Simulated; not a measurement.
# Pd4Sb4Se4S, PBE: a self-consistent calculation at fixed positions

Program: an electronic-structure code (development build), plane waves with its own PAW datasets. The cell is a crystal's, with a point defect. It was generated, and needn't be a real material.

## Input

Lengths are in Å, energies in eV and positions fractional. Keys for the starting density, mixing and convergence are left out.

```yaml
crystal:
  lattice:
    - [6.589684, -0.087016, 0.001665]
    - [-0.087016, 6.445043, 0.08437]
    - [0.001665, 0.08437, 6.603082]
  atoms:
    - { symbol: Pd, position: [0.992446, 0.974201, 0.95316] }
    - { symbol: Pd, position: [0.479844, 0.989942, 0.490703] }
    - { symbol: Pd, position: [0.510388, 0.511864, 0.984484] }
    - { symbol: Pd, position: [0.002675, 0.489606, 0.517456] }
    - { symbol: Sb, position: [0.619542, 0.637944, 0.622403] }
    - { symbol: Sb, position: [0.905331, 0.405313, 0.12924] }
    - { symbol: Sb, position: [0.151227, 0.86679, 0.36519] }
    - { symbol: Sb, position: [0.360143, 0.145953, 0.865321] }
    - { symbol: Se, position: [0.39647, 0.360796, 0.381249] }
    - { symbol: Se, position: [0.068649, 0.612138, 0.922635] }
    - { symbol: Se, position: [0.851522, 0.117893, 0.616598] }
    - { symbol: Se, position: [0.619496, 0.878977, 0.126477] }
    - { symbol: S, position: [0.203563, 0.508755, 0.148979] }
kpoints:
  mp_grid: { grid: [3, 3, 3], shift: [0.5, 0.5, 0.5] }
magnetization:
  spin_polarized: false
scf:
  occupations: { method: fermi_dirac }
  lower_state_search: "off"
hamiltonian:
  pseudopotentials: { kind: paw }
  xc: pbe
basis:
  ecutwfc: 420
```

## Result

- Free energy: -76602.0985 eV per cell, -5892.4691 eV per atom (its zero depends on the PAW datasets)
- Energy extrapolated to zero smearing: -76602.0074 eV per cell
- Valence electrons: 202
- k-points at the start of the run: 14
- Spin: not polarised

Electrons near each atom are the smooth valence density's integral over a sphere (radii in Å: Pd 1.40, Sb 1.40, Se 1.40, S 1.32). The spheres may overlap, only waves up to 11 Å⁻¹ are summed, and the values aren't ionic charges.

| Atom | Electrons |
|---|---|
| Pd 1 | 17.31 |
| Pd 2 | 17.48 |
| Pd 3 | 17.48 |
| Pd 4 | 17.26 |
| Sb 5 | 13.04 |
| Sb 6 | 13.79 |
| Sb 7 | 13.06 |
| Sb 8 | 12.98 |
| Se 9 | 15.17 |
| Se 10 | 16.14 |
| Se 11 | 14.93 |
| Se 12 | 14.88 |
| S 13 | 6.74 |

Long-wave Fourier components of the smooth valence density, as its integral over the cell times exp(-iG·r), in electrons:

| h k l | d, Å | Re | Im |
|---|---|---|---|
| 0 0 1 | 6.601 | 3.43 | -1.00 |
| 1 0 0 | 6.588 | 1.80 | -2.92 |
| 0 1 0 | 6.442 | -6.72 | 4.48 |
| 0 1 1 | 4.671 | -4.45 | 14.8 |
| 1 -1 0 | 4.669 | -3.46 | 1.39 |
| 1 0 1 | 4.665 | 0.82 | 5.90 |
| 1 0 -1 | 4.661 | 17.5 | -6.11 |
| 0 1 -1 | 4.552 | -11.7 | 3.57 |
| 1 1 0 | 4.545 | -11.2 | 6.10 |
| 1 -1 -1 | 3.845 | 19.9 | -11.7 |
| 1 -1 1 | 3.780 | 24.4 | 7.79 |
| 1 1 1 | 3.777 | 16.2 | 13.1 |
| 1 1 -1 | 3.711 | 10.9 | 0.63 |
| 0 0 2 | 3.301 | 52.2 | 3.09 |

This state isn't known to be the ground state.
